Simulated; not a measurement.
# C2OH6, r2SCAN: a self-consistent calculation at fixed positions

Program: an electronic-structure code (development build), plane waves with its own PAW datasets. The system is an isolated atom, molecule or cluster in a periodic box.

## Input

Lengths are in Å, energies in eV and positions fractional. Keys for the starting density, mixing and convergence are left out.

```yaml
crystal:
  lattice:
    - [14.529816, 0.0, 0.0]
    - [0.0, 14.706773, 0.0]
    - [0.0, 0.0, 13.825446]
  atoms:
    - { symbol: C, position: [0.510000104, 0.564289353, 0.493567973] }
    - { symbol: C, position: [0.479798147, 0.465833882, 0.504887691] }
    - { symbol: O, position: [0.533684855, 0.410485161, 0.5715459] }
    - { symbol: H, position: [0.527017086, 0.577913365, 0.57163763] }
    - { symbol: H, position: [0.56013608, 0.567333011, 0.455125261] }
    - { symbol: H, position: [0.449154516, 0.597307945, 0.483417356] }
    - { symbol: H, position: [0.485086306, 0.43201656, 0.42836237] }
    - { symbol: H, position: [0.407596393, 0.451339589, 0.531454686] }
    - { symbol: H, position: [0.592403607, 0.402692055, 0.542730522] }
kpoints:
  mp_grid: { grid: [1, 1, 1], shift: [0.0, 0.0, 0.0] }
magnetization:
  spin_polarized: false
scf:
  occupations: { method: fermi_dirac }
  lower_state_search: "off"
hamiltonian:
  pseudopotentials: { kind: paw }
  xc: r2scan
basis:
  ecutwfc: 500
```

## Result

- Free energy: -1166.6322 eV per cell, -129.6258 eV per atom (its zero depends on the PAW datasets)
- Energy extrapolated to zero smearing: -1166.6322 eV per cell
- Valence electrons: 20
- k-points at the start of the run: 1
- Spin: not polarised

Electrons near each atom are the smooth valence density's integral over a sphere (radii in Å: C 1.06, O 0.95, H 0.66). The spheres may overlap, only waves up to 11 Å⁻¹ are summed, and the values aren't ionic charges.

| Atom | Electrons |
|---|---|
| C 1 | 4.92 |
| C 2 | 4.59 |
| O 3 | 5.97 |
| H 4 | 0.84 |
| H 5 | 1.16 |
| H 6 | 0.97 |
| H 7 | 0.81 |
| H 8 | 0.84 |
| H 9 | 1.11 |

Long-wave Fourier components of the smooth valence density, as its integral over the cell times exp(-iG·r), in electrons:

| h k l | d, Å | Re | Im |
|---|---|---|---|
| 0 1 0 | 14.707 | -17.6 | -2.34 |
| 1 0 0 | 14.530 | -19.0 | 1.09 |
| 0 0 1 | 13.825 | -18.7 | 2.72 |
| 1 1 0 | 10.336 | 17.2 | 1.36 |
| 1 -1 0 | 10.336 | 16.3 | -3.01 |
| 0 1 1 | 10.073 | 17.9 | -0.28 |
| 0 1 -1 | 10.073 | 14.9 | 4.22 |
| 1 0 1 | 10.016 | 17.1 | -3.49 |
| 1 0 -1 | 10.016 | 18.4 | 1.66 |
| 1 1 1 | 8.278 | -17.0 | 1.32 |
| 1 1 -1 | 8.278 | -15.1 | -3.61 |
| 1 -1 1 | 8.278 | -13.3 | 4.30 |
| 1 -1 -1 | 8.278 | -17.2 | 0.72 |
| 0 2 0 | 7.353 | 11.3 | 3.80 |

This state isn't known to be the ground state.
